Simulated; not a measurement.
# Cl8SbI3, r2SCAN: a self-consistent calculation at fixed positions

Program: an electronic-structure code (development build), plane waves with its own PAW datasets. The cell is strained, with displaced atoms. It was generated, and needn't be a real material.

## Input

Lengths are in Å, energies in eV and positions fractional. Keys for the starting density, mixing and convergence are left out.

```yaml
crystal:
  lattice:
    - [7.046359, 0.173283, 0.092642]
    - [1.20714, 6.899816, -0.051594]
    - [1.069426, 0.030384, 7.64671]
  atoms:
    - { symbol: Cl, position: [0.497402, 0.243116, 0.918304] }
    - { symbol: Cl, position: [0.493952, 0.751961, 0.082095] }
    - { symbol: Cl, position: [0.839067, 0.222332, 0.491193] }
    - { symbol: Cl, position: [0.168168, 0.770448, 0.507252] }
    - { symbol: Cl, position: [0.717954, 0.704328, 0.437104] }
    - { symbol: Cl, position: [0.284954, 0.296933, 0.567141] }
    - { symbol: Sb, position: [0.000702, 0.502409, 0.506262] }
    - { symbol: I, position: [0.997876, 0.998199, 0.997789] }
    - { symbol: I, position: [0.656185, 0.234239, 0.17286] }
    - { symbol: I, position: [0.34149, 0.767683, 0.829111] }
    - { symbol: Cl, position: [0.113901, 0.473179, 0.200924] }
    - { symbol: Cl, position: [0.898801, 0.537763, 0.799589] }
kpoints:
  mp_grid: { grid: [3, 3, 3], shift: [0.5, 0.5, 0.5] }
magnetization:
  spin_polarized: false
scf:
  occupations: { method: fermi_dirac }
  lower_state_search: "off"
hamiltonian:
  pseudopotentials: { kind: paw }
  xc: r2scan
basis:
  ecutwfc: 500
```

## Result

- Free energy: -37757.4496 eV per cell, -3146.4541 eV per atom (its zero depends on the PAW datasets)
- Energy extrapolated to zero smearing: -37757.4495 eV per cell
- Valence electrons: 122
- k-points at the start of the run: 14
- Spin: not polarised

Electrons near each atom are the smooth valence density's integral over a sphere (radii in Å: Cl 1.28, Sb 1.40, I 1.40). The spheres may overlap, only waves up to 11 Å⁻¹ are summed, and the values aren't ionic charges.

| Atom | Electrons |
|---|---|
| Cl 1 | 6.14 |
| Cl 2 | 6.17 |
| Cl 3 | 6.19 |
| Cl 4 | 6.22 |
| Cl 5 | 6.24 |
| Cl 6 | 6.25 |
| Sb 7 | 13.28 |
| I 8 | 15.03 |
| I 9 | 14.95 |
| I 10 | 14.98 |
| Cl 11 | 6.23 |
| Cl 12 | 6.28 |

Long-wave Fourier components of the smooth valence density, as its integral over the cell times exp(-iG·r), in electrons:

| h k l | d, Å | Re | Im |
|---|---|---|---|
| 0 0 1 | 7.632 | 7.23 | 0.70 |
| 0 1 0 | 6.868 | -8.15 | 0.80 |
| 1 0 0 | 6.833 | 12.7 | -0.82 |
| 1 0 1 | 5.520 | 2.66 | 0.76 |
| 1 1 0 | 5.401 | 13.9 | 1.50 |
| 0 1 -1 | 5.130 | 42.3 | 0.15 |
| 0 1 1 | 5.081 | 8.16 | 0.09 |
| 1 0 -1 | 4.748 | -32.6 | -1.19 |
| 1 1 1 | 4.660 | 41.9 | -0.82 |
| 1 -1 0 | 4.430 | -25.3 | -0.05 |
| 1 1 -1 | 4.194 | 17.1 | 1.03 |
| 1 -1 1 | 4.017 | 10.5 | -0.37 |
| 0 0 2 | 3.816 | 21.3 | -0.40 |
| 1 -1 -1 | 3.670 | 7.45 | -0.06 |

This state isn't known to be the ground state.
